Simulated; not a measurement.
# Eu2Nb2O6, r2SCAN: a self-consistent calculation at fixed positions

Program: an electronic-structure code (development build), plane waves with its own PAW datasets. The cell is disordered. It was generated, and needn't be a real material.

## Input

Lengths are in Å, energies in eV and positions fractional. Keys for the starting density, mixing and convergence are left out.

```yaml
crystal:
  lattice:
    - [4.671142, 0.302845, -0.07887]
    - [-0.277678, 5.169072, 0.778409]
    - [-0.531145, 0.161529, 5.770403]
  atoms:
    - { symbol: Eu, position: [0.106306, 0.050215, 0.595451] }
    - { symbol: Eu, position: [0.598357, 0.667803, 0.471795] }
    - { symbol: Nb, position: [0.115684, 0.499095, 0.841448] }
    - { symbol: Nb, position: [0.487976, 0.224792, 0.215524] }
    - { symbol: O, position: [0.71488, 0.251253, 0.758185] }
    - { symbol: O, position: [0.809917, 0.792782, 0.075955] }
    - { symbol: O, position: [0.474965, 0.714901, 0.994792] }
    - { symbol: O, position: [0.13172, 0.836681, 0.219193] }
    - { symbol: O, position: [0.565796, 0.016245, 0.92816] }
    - { symbol: O, position: [0.653368, 0.492461, 0.897725] }
kpoints:
  mp_grid: { grid: [4, 4, 3], shift: [0.5, 0.5, 0.0] }
magnetization:
  spin_polarized: false
scf:
  occupations: { method: gaussian, width: 0.0256 }
  lower_state_search: standard
hamiltonian:
  pseudopotentials: { kind: paw }
  xc: r2scan
basis:
  ecutwfc: 500
```

## Result

- Free energy: -30064.0409 eV per cell, -3006.4041 eV per atom (its zero depends on the PAW datasets)
- Energy extrapolated to zero smearing: -30064.0397 eV per cell
- Valence electrons: 96
- k-points at the start of the run: 24
- Spin: not polarised

Electrons near each atom are the smooth valence density's integral over a sphere (radii in Å: Eu 1.40, Nb 1.40, O 0.95). The spheres may overlap, only waves up to 11 Å⁻¹ are summed, and the values aren't ionic charges.

| Atom | Electrons |
|---|---|
| Eu 1 | 14.91 |
| Eu 2 | 14.90 |
| Nb 3 | 11.33 |
| Nb 4 | 11.25 |
| O 5 | 5.66 |
| O 6 | 5.56 |
| O 7 | 5.71 |
| O 8 | 5.52 |
| O 9 | 5.64 |
| O 10 | 5.69 |

Long-wave Fourier components of the smooth valence density, as the integral over the cell of the density times exp(-iG·r), in electrons:

| h k l | d, Å | Re | Im |
|---|---|---|---|
| 0 0 1 | 5.668 | 3.46 | 7.31 |
| 0 1 0 | 5.147 | 0.62 | 6.36 |
| 1 0 0 | 4.653 | -11.2 | 3.82 |
| 0 1 1 | 4.211 | 0.11 | -5.60 |
| 1 0 -1 | 3.807 | -5.14 | -7.41 |
| 0 1 -1 | 3.505 | -13.3 | 5.16 |
| 1 1 0 | 3.501 | 3.23 | -7.99 |
| 1 0 1 | 3.417 | -5.93 | 13.8 |
| 1 -1 0 | 3.404 | 10.4 | -5.71 |
| 1 -1 -1 | 3.217 | -7.72 | 6.97 |
| 1 1 1 | 3.035 | -0.40 | 19.8 |
| 1 1 -1 | 2.925 | -15.7 | 14.9 |
| 0 0 2 | 2.834 | 5.78 | 0.54 |
| 0 1 2 | 2.699 | -2.79 | 0.54 |

This state isn't known to be the ground state. Spin polarisation was switched off, and a magnetic state may lie much lower.
